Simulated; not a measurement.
# Pd2Gd2Mg4, r2SCAN: a self-consistent calculation at fixed positions

Program: an electronic-structure code (development build), plane waves with its own PAW datasets. The cell is a known structure type with other elements put in, then strained and with its atoms displaced. It was generated, and needn't be a real material.

## Input

Lengths are in Å, energies in eV and positions fractional. Keys for the starting density, mixing and convergence are left out.

```yaml
crystal:
  lattice:
    - [4.491219, 0.040012, -0.017559]
    - [2.198619, -4.706588, 0.017635]
    - [0.031455, 0.040292, -7.800431]
  atoms:
    - { symbol: Pd, position: [0.78997, 0.451115, 0.749699] }
    - { symbol: Pd, position: [0.228478, 0.551545, 0.249919] }
    - { symbol: Gd, position: [0.042787, 0.889433, 0.752796] }
    - { symbol: Gd, position: [0.928831, 0.124077, 0.241451] }
    - { symbol: Mg, position: [0.36054, 0.288054, 0.947275] }
    - { symbol: Mg, position: [0.653223, 0.709177, 0.445357] }
    - { symbol: Mg, position: [0.644707, 0.709627, 0.056473] }
    - { symbol: Mg, position: [0.350021, 0.310113, 0.550329] }
kpoints:
  mp_grid: { grid: [5, 4, 3], shift: [0.0, 0.5, 0.5] }
magnetization:
  spin_polarized: false
scf:
  occupations: { method: fermi_dirac }
  lower_state_search: standard
hamiltonian:
  pseudopotentials: { kind: paw }
  xc: r2scan
basis:
  ecutwfc: 500
```

## Result

- Free energy: -40357.1570 eV per cell, -5044.6446 eV per atom (its zero depends on the PAW datasets)
- Energy extrapolated to zero smearing: -40356.9913 eV per cell
- Valence electrons: 112
- k-points at the start of the run: 30
- Spin: not polarised

Electrons near each atom are the smooth valence density's integral over a sphere (radii in Å: Pd 1.40, Gd 1.40, Mg 1.40). The spheres may overlap, only waves up to 11 Å⁻¹ are summed, and the values aren't ionic charges.

| Atom | Electrons |
|---|---|
| Pd 1 | 17.47 |
| Pd 2 | 17.48 |
| Gd 3 | 15.92 |
| Gd 4 | 15.91 |
| Mg 5 | 9.10 |
| Mg 6 | 9.09 |
| Mg 7 | 9.11 |
| Mg 8 | 9.10 |

Long-wave Fourier components of the smooth valence density, as its integral over the cell times exp(-iG·r), in electrons:

| h k l | d, Å | Re | Im |
|---|---|---|---|
| 0 0 1 | 7.800 | 1.07 | -0.43 |
| 0 1 0 | 4.726 | -17.3 | -0.36 |
| 1 0 0 | 4.086 | 10.3 | 2.13 |
| 0 1 -1 | 4.061 | 0.20 | -1.17 |
| 1 1 0 | 4.027 | 8.23 | 1.66 |
| 0 1 1 | 4.023 | 3.31 | -0.12 |
| 0 0 2 | 3.900 | -28.3 | -0.94 |
| 1 0 1 | 3.637 | -9.42 | 2.69 |
| 1 0 -1 | 3.602 | 9.62 | -2.14 |
| 1 1 1 | 3.582 | 9.91 | -2.24 |
| 1 1 -1 | 3.575 | -8.52 | 0.98 |
| 0 1 -2 | 3.024 | 1.09 | 0.13 |
| 0 1 2 | 2.992 | -0.10 | 0.27 |
| 1 0 2 | 2.838 | -35.5 | -2.25 |

This state isn't known to be the ground state.
